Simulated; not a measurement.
# W2C2, HSE06: a self-consistent calculation at fixed positions

Program: an electronic-structure code (development build), plane waves with its own PAW datasets. The cell is strained, with displaced atoms. It was generated, and needn't be a real material.

## Input

Lengths are in Å, energies in eV and positions fractional. Keys for the starting density, mixing and convergence are left out.

```yaml
crystal:
  lattice:
    - [2.987608, -0.027618, 0.002311]
    - [-1.515465, 2.600226, 2.795076]
    - [1.519979, -2.420369, 2.637905]
  atoms:
    - { symbol: W, position: [0.002097, 0.992823, 0.99765] }
    - { symbol: W, position: [0.997869, 0.507998, 0.501749] }
    - { symbol: C, position: [0.656208, 0.416543, 0.097104] }
    - { symbol: C, position: [0.663657, 0.915808, 0.58126] }
kpoints:
  mp_grid: { grid: [5, 3, 3], shift: [0, 0, 0] }
magnetization:
  spin_polarized: false
scf:
  occupations: { method: fermi_dirac, width: 0.075 }
hamiltonian:
  pseudopotentials: { kind: paw }
  xc: hse06
basis:
  ecutwfc: 420
```

## Result

The hybrid ran on the mesh above. Its free energy and density were then corrected to a 7×5×5 mesh, by adding the change that a PBE run showed between the two meshes.

- Free energy: -21273.5895 eV per cell, -5318.3974 eV per atom (its zero depends on the PAW datasets)
- Valence electrons: 36
- k-points at the start of the run: 23
- Spin: not polarised

Electrons near each atom are the smooth valence density's integral over a sphere (radii in Å: W 1.40, C 1.06). The spheres may overlap, only waves up to 11 Å⁻¹ are summed, and the values aren't ionic charges.

| Atom | Electrons |
|---|---|
| W 1 | 13.10 |
| W 2 | 13.12 |
| C 3 | 4.18 |
| C 4 | 4.22 |

Long-wave Fourier components of the smooth valence density, as its integral over the cell times exp(-iG·r), in electrons:

| h k l | d, Å | Re | Im |
|---|---|---|---|
| 0 1 0 | 3.795 | -0.01 | 0.90 |
| 0 0 1 | 3.557 | -0.15 | -0.01 |
| 0 1 1 | 2.712 | 8.60 | 0.14 |
| 1 0 1 | 2.619 | 0.11 | -0.01 |
| 1 -1 0 | 2.614 | 0.10 | -0.75 |
| 1 -1 1 | 2.584 | 10.1 | -3.36 |
| 1 0 0 | 2.541 | 9.66 | 3.23 |
| 0 1 -1 | 2.492 | 9.64 | -3.33 |
| 1 -2 0 | 1.901 | 7.88 | 1.99 |
| 0 2 0 | 1.898 | 7.94 | 1.88 |
| 1 1 1 | 1.888 | 7.87 | -1.87 |
| 1 -2 1 | 1.849 | 0.02 | -0.67 |
| 1 0 2 | 1.842 | 7.41 | 1.71 |
| 1 -1 -1 | 1.823 | 7.25 | -1.56 |

This state isn't known to be the ground state.
